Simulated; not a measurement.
# ZnNiCu2, r2SCAN with spin-orbit coupling: a self-consistent calculation at fixed positions

Program: an electronic-structure code (development build), plane waves with its own PAW datasets. The cell is strained, with displaced atoms. It was generated, and needn't be a real material.

## Input

Lengths are in Å, energies in eV and positions fractional. Keys for the starting density, mixing and convergence are left out.

```yaml
crystal:
  lattice:
    - [3.590382, -0.000449, -0.000422]
    - [-0.000449, 3.594887, -0.005703]
    - [-0.000422, -0.005703, 3.587896]
  atoms:
    - { symbol: Zn, position: [0.493187, 0.4821, 0.013291] }
    - { symbol: Ni, position: [0.014578, 0.996651, 0.997306], spin: 2, spin_axis: [-0.00012, -0.00159, 1.0] }
    - { symbol: Cu, position: [0.998512, 0.492661, 0.49174], spin: 1, spin_axis: [-0.00012, -0.00159, 1.0] }
    - { symbol: Cu, position: [0.512937, 0.999245, 0.50599], spin: 1, spin_axis: [-0.00012, -0.00159, 1.0] }
kpoints:
  mp_grid: { grid: [5, 5, 5], shift: [0.0, 0.5, 0.5] }
magnetization:
  noncollinear: true
  spin_orbit: true
scf:
  occupations: { method: fermi_dirac, width: 0.1161 }
hamiltonian:
  pseudopotentials: { kind: paw_fr }
  xc: r2scan
basis:
  ecutwfc: 500
```

## Result

- Free energy: -22426.7579 eV per cell, -5606.6895 eV per atom (its zero depends on the PAW datasets)
- Energy extrapolated to zero smearing: -22426.7338 eV per cell
- Valence electrons: 68
- k-points at the start of the run: 125
- Spin: spinor wavefunctions, with every site's spin moment under 0.01 μB

Electrons near each atom are the smooth valence density's integral over a sphere (radii in Å: Zn 1.40, Ni 1.38, Cu 1.40). The spheres may overlap, only waves up to 11 Å⁻¹ are summed, and the values aren't ionic charges.

| Atom | Electrons |
|---|---|
| Zn 1 | 11.70 |
| Ni 2 | 17.84 |
| Cu 3 | 18.87 |
| Cu 4 | 18.87 |

Long-wave Fourier components of the smooth valence density, as the integral over the cell of the density times exp(-iG·r), in electrons:

| h k l | d, Å | Re | Im |
|---|---|---|---|
| 0 1 0 | 3.595 | 5.59 | -1.39 |
| 1 0 0 | 3.590 | 5.51 | -0.33 |
| 0 0 1 | 3.588 | -7.36 | -0.75 |
| 0 1 -1 | 2.543 | 4.97 | -2.09 |
| 1 -1 0 | 2.541 | -6.73 | -0.29 |
| 1 1 0 | 2.540 | -6.75 | 0.58 |
| 1 0 -1 | 2.538 | 4.80 | -2.33 |
| 1 0 1 | 2.538 | 4.71 | -3.03 |
| 0 1 1 | 2.535 | 4.74 | 2.00 |
| 1 -1 1 | 2.075 | 40.5 | -3.30 |
| 1 1 -1 | 2.075 | 40.5 | 0.19 |
| 1 -1 -1 | 2.071 | 40.5 | -2.90 |
| 1 1 1 | 2.071 | 40.5 | -0.19 |
| 0 2 0 | 1.797 | 35.9 | 2.75 |

This state isn't known to be the ground state.
